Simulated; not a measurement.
# Sr4V4Os4, a composed functional: a self-consistent calculation at fixed positions

Program: an electronic-structure code (development build), plane waves with its own PAW datasets. The cell is a known structure type with other elements put in, at an estimated volume. It was generated, and needn't be a real material.

## Input

Lengths are in Å, energies in eV and positions fractional. Keys for the starting density, mixing and convergence are left out.

```yaml
crystal:
  lattice:
    - [5.671974, 0.0, 0.0]
    - [0.0, 4.134238, 0.0]
    - [0.0, 0.0, 11.290861]
  atoms:
    - { symbol: Sr, position: [0.1194, 0.25, 0.35634] }
    - { symbol: Sr, position: [0.3806, 0.75, 0.85634] }
    - { symbol: Sr, position: [0.6194, 0.25, 0.14366] }
    - { symbol: Sr, position: [0.8806, 0.75, 0.64366] }
    - { symbol: V, position: [0.1006, 0.25, 0.04415] }
    - { symbol: V, position: [0.3994, 0.75, 0.54415] }
    - { symbol: V, position: [0.6006, 0.25, 0.45585] }
    - { symbol: V, position: [0.8994, 0.75, 0.95585] }
    - { symbol: Os, position: [0.3646, 0.25, 0.62877] }
    - { symbol: Os, position: [0.1354, 0.75, 0.12877] }
    - { symbol: Os, position: [0.8646, 0.25, 0.87123] }
    - { symbol: Os, position: [0.6354, 0.75, 0.37123] }
kpoints:
  mp_grid: { grid: [3, 4, 2], shift: [0.5, 0.0, 0.5] }
magnetization:
  spin_polarized: false
scf:
  occupations: { method: fermi_dirac }
  lower_state_search: "off"
hamiltonian:
  pseudopotentials: { kind: paw }
  xc:
    exchange: { pbe: { weight: 1.0, kappa: 0.465, mu: 0.232 } }
    correlation: lda
basis:
  ecutwfc: 420
```

## Result

- Free energy: -71960.0402 eV per cell, -5996.6700 eV per atom (its zero depends on the PAW datasets)
- Energy extrapolated to zero smearing: -71959.7632 eV per cell
- Valence electrons: 156
- k-points at the start of the run: 6
- Spin: not polarised

Electrons near each atom are the smooth valence density's integral over a sphere (radii in Å: Sr 1.40, V 1.40, Os 1.40). The spheres may overlap, only waves up to 11 Å⁻¹ are summed, and the values aren't ionic charges.

| Atom | Electrons |
|---|---|
| Sr 1 | 8.16 |
| Sr 2 | 8.16 |
| Sr 3 | 8.16 |
| Sr 4 | 8.16 |
| V 5 | 13.01 |
| V 6 | 13.01 |
| V 7 | 13.01 |
| V 8 | 13.01 |
| Os 9 | 15.11 |
| Os 10 | 15.11 |
| Os 11 | 15.11 |
| Os 12 | 15.11 |

Long-wave Fourier components of the smooth valence density, as its integral over the cell times exp(-iG·r), in electrons:

| h k l | d, Å | Re | Im |
|---|---|---|---|
| 0 0 2 | 5.645 | 28.9 | 0.00 |
| 1 0 1 | 5.068 | 44.5 | 0.00 |
| 1 0 -1 | 5.068 | 44.5 | 0.00 |
| 1 0 2 | 4.001 | -30.6 | 0.00 |
| 1 0 -2 | 4.001 | 30.6 | 0.00 |
| 0 1 1 | 3.882 | 3.23 | 0.00 |
| 0 1 -1 | 3.882 | -3.23 | 0.00 |
| 1 1 1 | 3.204 | 8.90 | 0.00 |
| 1 1 -1 | 3.204 | 8.90 | 0.00 |
| 1 -1 1 | 3.204 | -8.90 | 0.00 |
| 1 -1 -1 | 3.204 | -8.90 | 0.00 |
| 1 0 3 | 3.136 | 12.8 | 0.00 |
| 1 0 -3 | 3.136 | 12.8 | 0.00 |
| 1 1 2 | 2.875 | 21.8 | 0.00 |

This state isn't known to be the ground state.
